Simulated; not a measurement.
# GeCu2Se4Cd, r2SCAN: a self-consistent calculation at fixed positions

Program: an electronic-structure code (development build), plane waves with its own PAW datasets. The cell matches entry 1531472 of the Crystallography Open Database, at 0.992 times its volume per atom.

## Input

Lengths are in Å, energies in eV and positions fractional. Keys for the starting density, mixing and convergence are left out.

```yaml
crystal:
  lattice:
    - [0.0, 5.732705, 0.0]
    - [5.732705, 0.0, 0.0]
    - [2.866352, 2.866352, -5.511752]
  atoms:
    - { symbol: Ge, position: [0.5, 0.5, 0.0] }
    - { symbol: Cu, position: [0.25, 0.75, 0.5] }
    - { symbol: Cu, position: [0.75, 0.25, 0.5] }
    - { symbol: Se, position: [0.4042, 0.4042, 0.7326] }
    - { symbol: Se, position: [0.5958, 0.1368, 0.2674] }
    - { symbol: Se, position: [0.8632, 0.8632, 0.7326] }
    - { symbol: Se, position: [0.1368, 0.5958, 0.2674] }
    - { symbol: Cd, position: [0.0, 0.0, 0.0] }
kpoints:
  mp_grid: { grid: [4, 4, 3], shift: [0.5, 0.5, 0.5] }
magnetization:
  spin_polarized: false
scf:
  occupations: { method: methfessel_paxton, width: 0.0112 }
  lower_state_search: "off"
hamiltonian:
  pseudopotentials: { kind: paw }
  xc: r2scan
basis:
  ecutwfc: 500
```

## Result

- Free energy: -47749.3887 eV per cell, -5968.6736 eV per atom (its zero depends on the PAW datasets)
- Energy extrapolated to zero smearing: -47749.3887 eV per cell
- Valence electrons: 136
- k-points at the start of the run: 16
- Spin: not polarised

Electrons near each atom are the smooth valence density's integral over a sphere (radii in Å: Ge 1.40, Cu 1.40, Se 1.40, Cd 1.40). The spheres may overlap, only waves up to 11 Å⁻¹ are summed, and the values aren't ionic charges.

| Atom | Electrons |
|---|---|
| Ge 1 | 13.06 |
| Cu 2 | 18.59 |
| Cu 3 | 18.59 |
| Se 4 | 15.17 |
| Se 5 | 15.17 |
| Se 6 | 15.17 |
| Se 7 | 15.17 |
| Cd 8 | 18.71 |

Long-wave Fourier components of the smooth valence density, as its integral over the cell times exp(-iG·r), in electrons:

| h k l | d, Å | Re | Im |
|---|---|---|---|
| 0 0 1 | 5.512 | -11.3 | 0.00 |
| 0 1 0 | 5.086 | 0.44 | 0.00 |
| 1 0 1 | 5.086 | 0.44 | 0.00 |
| 0 1 1 | 5.086 | 0.44 | 0.00 |
| 1 0 0 | 5.086 | 0.44 | 0.00 |
| 1 1 1 | 4.054 | -5.01 | 0.00 |
| 1 -1 0 | 4.054 | -5.01 | 0.00 |
| 1 1 0 | 3.266 | 54.3 | 44.9 |
| 1 1 2 | 3.266 | 54.3 | -44.9 |
| 1 -1 1 | 3.266 | 54.3 | 44.9 |
| 1 -1 -1 | 3.266 | 54.3 | -44.9 |
| 0 1 2 | 3.094 | 8.70 | 0.00 |
| 0 1 -1 | 3.094 | 8.70 | 0.00 |
| 1 0 2 | 3.094 | 8.70 | 0.00 |

This state isn't known to be the ground state.
